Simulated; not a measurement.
# Rb2I6Pt, r2SCAN: a self-consistent calculation at fixed positions

Program: an electronic-structure code (development build), plane waves with its own PAW datasets. The cell is a slab in vacuum. It was generated, and needn't be a real material.

## Input

Lengths are in Å, energies in eV and positions fractional. Keys for the starting density, mixing and convergence are left out.

```yaml
crystal:
  lattice:
    - [7.926143, 0.0, 0.0]
    - [4.074694, -6.900248, 0.0]
    - [0.0, 0.0, 20.18842074]
  atoms:
    - { symbol: Rb, position: [0.509071, 0.490842, 0.57896657] }
    - { symbol: Rb, position: [0.832798, 0.827728, 0.42103343] }
    - { symbol: I, position: [0.337631, 0.32812, 0.42490634] }
    - { symbol: I, position: [0.021848, 0.999239, 0.57538923] }
    - { symbol: I, position: [0.489006, 0.013697, 0.57811253] }
    - { symbol: I, position: [0.852217, 0.323068, 0.42295912] }
    - { symbol: I, position: [0.019162, 0.483445, 0.57646088] }
    - { symbol: I, position: [0.333392, 0.848708, 0.42341807] }
    - { symbol: Pt, position: [0.17561, 0.157828, 0.4939088] }
kpoints:
  mp_grid: { grid: [3, 3, 1], shift: [0.5, 0.0, 0.0] }
magnetization:
  spin_polarized: false
scf:
  occupations: { method: fermi_dirac }
  lower_state_search: "off"
hamiltonian:
  pseudopotentials: { kind: paw }
  xc: r2scan
efield:
  axis: 3
  dipole_correction: true
basis:
  ecutwfc: 500
```

## Result

- Free energy: -64268.4730 eV per cell, -7140.9414 eV per atom (its zero depends on the PAW datasets)
- Energy extrapolated to zero smearing: -64268.4705 eV per cell
- Valence electrons: 138
- k-points at the start of the run: 5
- Spin: not polarised

Electrons near each atom are the smooth valence density's integral over a sphere (radii in Å: Rb 1.40, I 1.40, Pt 1.40). The spheres may overlap, only waves up to 11 Å⁻¹ are summed, and the values aren't ionic charges.

| Atom | Electrons |
|---|---|
| Rb 1 | 7.44 |
| Rb 2 | 7.44 |
| I 3 | 15.10 |
| I 4 | 15.09 |
| I 5 | 15.09 |
| I 6 | 15.11 |
| I 7 | 15.08 |
| I 8 | 15.14 |
| Pt 9 | 16.97 |

Long-wave Fourier components of the smooth valence density, as the integral over the cell of the density times exp(-iG·r), in electrons:

| h k l | d, Å | Re | Im |
|---|---|---|---|
| 0 0 1 | 20.188 | -122 | -0.56 |
| 0 0 2 | 10.094 | 81.5 | 1.14 |
| 1 1 0 | 6.921 | -14.6 | -23.6 |
| 0 1 0 | 6.900 | 15.1 | -25.0 |
| 1 0 0 | 6.825 | 12.1 | -26.5 |
| 0 0 3 | 6.729 | -29.0 | -1.75 |
| 1 1 1 | 6.547 | 9.96 | 17.9 |
| 1 1 -1 | 6.547 | 17.2 | 26.4 |
| 0 1 1 | 6.529 | -16.8 | 27.3 |
| 0 1 -1 | 6.529 | -11.6 | 19.5 |
| 1 0 1 | 6.465 | -13.3 | 29.0 |
| 1 0 -1 | 6.465 | -9.77 | 20.8 |
| 1 1 2 | 5.708 | -4.63 | -11.0 |
| 1 1 -2 | 5.708 | -17.3 | -25.5 |

This state isn't known to be the ground state.
